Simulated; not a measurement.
# Se4Na4K4, r2SCAN: a self-consistent calculation at fixed positions

Program: an electronic-structure code (development build), plane waves with its own PAW datasets. The cell is a known structure type with other elements put in, at an estimated volume, with no exact symmetry. It was generated, and needn't be a real material.

## Input

Lengths are in Å, energies in eV and positions fractional. Keys for the starting density, mixing and convergence are left out.

```yaml
crystal:
  lattice:
    - [7.96837453, 9.686e-05, 0.00012613]
    - [5.751e-05, 4.75947301, -0.00010897]
    - [0.00013622, -0.00019575, 8.54887221]
  atoms:
    - { symbol: Se, position: [0.219415, 0.283444, 0.436019] }
    - { symbol: Se, position: [0.284722, 0.724702, 0.884581] }
    - { symbol: Se, position: [0.722947, 0.211532, 0.094649] }
    - { symbol: Se, position: [0.805651, 0.768387, 0.619139] }
    - { symbol: Na, position: [0.361023, 0.231011, 0.094398] }
    - { symbol: Na, position: [0.171105, 0.843029, 0.592781] }
    - { symbol: Na, position: [0.842236, 0.268938, 0.451367] }
    - { symbol: Na, position: [0.664268, 0.703628, 0.921175] }
    - { symbol: K, position: [0.500653, 0.234658, 0.716981] }
    - { symbol: K, position: [0.999907, 0.751786, 0.190024] }
    - { symbol: K, position: [0.973045, 0.215526, 0.824843] }
    - { symbol: K, position: [0.526317, 0.757657, 0.313263] }
kpoints:
  mp_grid: { grid: [3, 4, 2], shift: [0.5, 0.0, 0.0] }
magnetization:
  spin_polarized: false
scf:
  occupations: { method: fermi_dirac }
  lower_state_search: "off"
hamiltonian:
  pseudopotentials: { kind: paw }
  xc: r2scan
basis:
  ecutwfc: 500
```

## Result

- Free energy: -34051.6997 eV per cell, -2837.6416 eV per atom (its zero depends on the PAW datasets)
- Energy extrapolated to zero smearing: -34051.6997 eV per cell
- Valence electrons: 136
- k-points at the start of the run: 14
- Spin: not polarised

Electrons near each atom are the smooth valence density's integral over a sphere (radii in Å: Se 1.40, Na 1.40, K 1.40). The spheres may overlap, only waves up to 11 Å⁻¹ are summed, and the values aren't ionic charges.

| Atom | Electrons |
|---|---|
| Se 1 | 15.06 |
| Se 2 | 15.06 |
| Se 3 | 15.10 |
| Se 4 | 15.11 |
| Na 5 | 8.26 |
| Na 6 | 8.44 |
| Na 7 | 8.31 |
| Na 8 | 8.33 |
| K 9 | 7.87 |
| K 10 | 7.82 |
| K 11 | 7.87 |
| K 12 | 7.83 |

Long-wave Fourier components of the smooth valence density, as the integral over the cell of the density times exp(-iG·r), in electrons:

| h k l | d, Å | Re | Im |
|---|---|---|---|
| 0 0 1 | 8.549 | -0.02 | 7.66 |
| 1 0 0 | 7.968 | 1.16 | 2.53 |
| 1 0 1 | 5.829 | -13.9 | 7.34 |
| 1 0 -1 | 5.829 | -17.3 | 2.53 |
| 0 1 0 | 4.760 | 4.40 | -0.87 |
| 0 0 2 | 4.274 | 13.8 | -3.27 |
| 0 1 -1 | 4.159 | 18.4 | 0.32 |
| 0 1 1 | 4.158 | -20.2 | 3.21 |
| 1 1 0 | 4.086 | 2.63 | 4.30 |
| 1 -1 0 | 4.086 | 2.15 | 1.02 |
| 2 0 0 | 3.984 | -33.2 | 5.94 |
| 1 0 2 | 3.767 | 26.7 | -6.20 |
| 1 0 -2 | 3.767 | -19.8 | 1.98 |
| 1 1 -1 | 3.687 | 16.9 | -1.50 |

This state isn't known to be the ground state.
